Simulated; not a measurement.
# IPb5Sr2, r2SCAN: a self-consistent calculation at fixed positions

Program: an electronic-structure code (development build), plane waves with its own PAW datasets. The cell is a crystal's, with a point defect. It was generated, and needn't be a real material.

## Input

Lengths are in Å, energies in eV and positions fractional. Keys for the starting density, mixing and convergence are left out.

```yaml
crystal:
  lattice:
    - [5.00403, -0.087494, -5.109187]
    - [-0.043025, 5.035759, 0.043849]
    - [4.903245, 0.001443, 5.009807]
  atoms:
    - { symbol: I, position: [0.240629, 0.490837, 0.279297] }
    - { symbol: Pb, position: [0.748833, 0.490045, 0.790654] }
    - { symbol: Pb, position: [0.25024, 0.522728, 0.73795] }
    - { symbol: Pb, position: [0.750524, 0.561837, 0.265012] }
    - { symbol: Pb, position: [0.027641, 0.997074, 0.513692] }
    - { symbol: Pb, position: [0.549206, 0.011595, 0.977767] }
    - { symbol: Sr, position: [0.0171, 0.98667, 0.0009] }
    - { symbol: Sr, position: [0.531821, 0.039261, 0.530943] }
kpoints:
  mp_grid: { grid: [3, 4, 3], shift: [0.5, 0.0, 0.0] }
magnetization:
  spin_polarized: false
scf:
  occupations: { method: fermi_dirac }
  lower_state_search: "off"
hamiltonian:
  pseudopotentials: { kind: paw }
  xc: r2scan
basis:
  ecutwfc: 500
```

## Result

- Free energy: -74245.4599 eV per cell, -9280.6825 eV per atom (its zero depends on the PAW datasets)
- Energy extrapolated to zero smearing: -74245.3690 eV per cell
- Valence electrons: 107
- k-points at the start of the run: 19
- Spin: not polarised

Electrons near each atom are the smooth valence density's integral over a sphere (radii in Å: I 1.40, Pb 1.40, Sr 1.40). The spheres may overlap, only waves up to 11 Å⁻¹ are summed, and the values aren't ionic charges.

| Atom | Electrons |
|---|---|
| I 1 | 15.11 |
| Pb 2 | 12.08 |
| Pb 3 | 12.03 |
| Pb 4 | 12.01 |
| Pb 5 | 12.05 |
| Pb 6 | 12.08 |
| Sr 7 | 8.04 |
| Sr 8 | 8.06 |

Long-wave Fourier components of the smooth valence density, as its integral over the cell times exp(-iG·r), in electrons:

| h k l | d, Å | Re | Im |
|---|---|---|---|
| 1 0 0 | 7.148 | 1.33 | -0.49 |
| 0 0 1 | 7.008 | -1.65 | 1.33 |
| 1 0 -1 | 5.058 | -4.33 | 10.9 |
| 0 1 0 | 5.035 | -9.68 | 2.47 |
| 1 0 1 | 4.952 | -10.2 | 5.21 |
| 1 -1 0 | 4.164 | 1.72 | 2.39 |
| 0 1 -1 | 4.089 | -0.92 | -4.90 |
| 0 1 1 | 4.089 | 4.15 | 6.26 |
| 1 1 0 | 4.070 | -1.91 | 8.08 |
| 1 -1 -1 | 3.599 | -9.78 | 5.31 |
| 2 0 0 | 3.574 | -12.1 | -12.8 |
| 1 -1 1 | 3.561 | -3.68 | -7.80 |
| 1 1 -1 | 3.538 | -8.15 | -7.10 |
| 0 0 2 | 3.504 | -8.21 | 7.41 |

This state isn't known to be the ground state.
